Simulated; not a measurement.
# Sc4Pt4Si4, a composed functional: a self-consistent calculation at fixed positions

Program: an electronic-structure code (development build), plane waves with its own PAW datasets. The cell is a known structure type with other elements put in, then strained and with its atoms displaced. It was generated, and needn't be a real material.

## Input

Lengths are in Å, energies in eV and positions fractional. Keys for the starting density, mixing and convergence are left out.

```yaml
crystal:
  lattice:
    - [6.311413, -0.023015, -0.056231]
    - [-0.013703, 3.856898, 0.011291]
    - [-0.06452, 0.02176, 7.385831]
  atoms:
    - { symbol: Sc, position: [0.033472, 0.240178, 0.161989] }
    - { symbol: Sc, position: [0.484165, 0.710814, 0.646867] }
    - { symbol: Sc, position: [0.500222, 0.265612, 0.353196] }
    - { symbol: Sc, position: [0.003033, 0.774166, 0.830441] }
    - { symbol: Pt, position: [0.130596, 0.239032, 0.593872] }
    - { symbol: Pt, position: [0.332933, 0.765795, 0.058767] }
    - { symbol: Pt, position: [0.678723, 0.308159, 0.934394] }
    - { symbol: Pt, position: [0.848206, 0.761434, 0.441077] }
    - { symbol: Si, position: [0.756331, 0.297839, 0.628114] }
    - { symbol: Si, position: [0.739977, 0.752482, 0.127366] }
    - { symbol: Si, position: [0.276079, 0.217061, 0.867329] }
    - { symbol: Si, position: [0.24347, 0.725095, 0.343736] }
kpoints:
  mp_grid: { grid: [3, 5, 3], shift: [0.0, 0.0, 0.0] }
magnetization:
  spin_polarized: false
scf:
  occupations: { method: fermi_dirac }
  lower_state_search: "off"
hamiltonian:
  pseudopotentials: { kind: paw }
  xc: { exchange: { rpbe: 0.51, rpw86: 0.49 }, correlation: lyp }
basis:
  ecutwfc: 420
```

## Result

- Free energy: -61393.6211 eV per cell, -5116.1351 eV per atom (its zero depends on the PAW datasets)
- Energy extrapolated to zero smearing: -61393.5142 eV per cell
- Valence electrons: 132
- k-points at the start of the run: 23
- Spin: not polarised

Electrons near each atom are the smooth valence density's integral over a sphere (radii in Å: Sc 1.40, Pt 1.40, Si 1.40). The spheres may overlap, only waves up to 11 Å⁻¹ are summed, and the values aren't ionic charges.

| Atom | Electrons |
|---|---|
| Sc 1 | 9.92 |
| Sc 2 | 9.97 |
| Sc 3 | 9.94 |
| Sc 4 | 10.01 |
| Pt 5 | 17.42 |
| Pt 6 | 17.52 |
| Pt 7 | 17.39 |
| Pt 8 | 17.35 |
| Si 9 | 4.32 |
| Si 10 | 4.00 |
| Si 11 | 4.38 |
| Si 12 | 4.15 |

Long-wave Fourier components of the smooth valence density, as its integral over the cell times exp(-iG·r), in electrons:

| h k l | d, Å | Re | Im |
|---|---|---|---|
| 0 0 1 | 7.385 | -0.19 | 3.80 |
| 1 0 0 | 6.311 | 4.64 | -1.19 |
| 1 0 -1 | 4.840 | -9.59 | -5.56 |
| 1 0 1 | 4.756 | -10.7 | 0.03 |
| 0 1 0 | 3.857 | -3.03 | 0.65 |
| 0 0 2 | 3.692 | 20.1 | -2.88 |
| 0 1 1 | 3.427 | 0.07 | -2.57 |
| 0 1 -1 | 3.411 | -2.82 | 1.87 |
| 1 -1 0 | 3.301 | 4.86 | -3.35 |
| 1 1 0 | 3.280 | 7.31 | -7.02 |
| 1 0 -2 | 3.212 | 22.4 | 7.89 |
| 1 0 2 | 3.163 | -27.5 | 1.92 |
| 2 0 0 | 3.155 | 3.31 | -1.13 |
| 1 -1 -1 | 3.030 | -29.1 | -5.11 |

This state isn't known to be the ground state.
